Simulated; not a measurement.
# Hg2Ir2Ba, a composed functional: a self-consistent calculation at fixed positions

Program: an electronic-structure code (development build), plane waves with its own PAW datasets. The cell is a known structure type with other elements put in, then strained and with its atoms displaced. It was generated, and needn't be a real material.

## Input

Lengths are in Å, energies in eV and positions fractional. Keys for the starting density, mixing and convergence are left out.

```yaml
crystal:
  lattice:
    - [0.023258, 4.066752, -0.032775]
    - [4.190427, 0.023258, -0.03474]
    - [2.162184, 2.097216, -6.848858]
  atoms:
    - { symbol: Hg, position: [0.362066, 0.342411, 0.286239] }
    - { symbol: Hg, position: [0.650696, 0.633287, 0.707144] }
    - { symbol: Ir, position: [0.772395, 0.2429, 0.50421] }
    - { symbol: Ir, position: [0.237818, 0.75098, 0.503785] }
    - { symbol: Ba, position: [0.020104, 0.016982, 0.999999] }
kpoints:
  mp_grid: { grid: [5, 5, 3], shift: [0.5, 0.0, 0.5] }
magnetization:
  spin_polarized: false
scf:
  occupations: { method: fermi_dirac }
  lower_state_search: "off"
hamiltonian:
  pseudopotentials: { kind: paw }
  xc: { exchange: rpw86, correlation: lda }
basis:
  ecutwfc: 420
```

## Result

- Free energy: -58247.5168 eV per cell, -11649.5034 eV per atom (its zero depends on the PAW datasets)
- Energy extrapolated to zero smearing: -58247.4417 eV per cell
- Valence electrons: 84
- k-points at the start of the run: 38
- Spin: not polarised

Electrons near each atom are the smooth valence density's integral over a sphere (radii in Å: Hg 1.40, Ir 1.40, Ba 1.40). The spheres may overlap, only waves up to 11 Å⁻¹ are summed, and the values aren't ionic charges.

| Atom | Electrons |
|---|---|
| Hg 1 | 19.08 |
| Hg 2 | 19.18 |
| Ir 3 | 16.21 |
| Ir 4 | 16.23 |
| Ba 5 | 7.38 |

Long-wave Fourier components of the smooth valence density, as its integral over the cell times exp(-iG·r), in electrons:

| h k l | d, Å | Re | Im |
|---|---|---|---|
| 0 0 1 | 6.814 | -31.6 | 0.58 |
| 0 1 1 | 4.023 | -14.1 | -2.36 |
| 0 1 0 | 3.987 | -12.7 | -1.96 |
| 1 0 1 | 3.913 | -16.0 | -0.12 |
| 1 0 0 | 3.880 | -10.8 | 0.01 |
| 0 0 2 | 3.407 | 2.15 | -2.15 |
| 0 1 2 | 3.105 | 27.3 | 2.36 |
| 0 1 -1 | 3.055 | 26.1 | 0.87 |
| 1 0 2 | 3.053 | 28.9 | -0.58 |
| 1 0 -1 | 3.006 | 24.0 | -1.81 |
| 1 1 1 | 2.934 | 8.23 | 1.38 |
| 1 -1 0 | 2.902 | 8.21 | -1.91 |
| 1 1 2 | 2.717 | 15.2 | -2.23 |
| 1 1 0 | 2.673 | 14.8 | -1.05 |

This state isn't known to be the ground state.
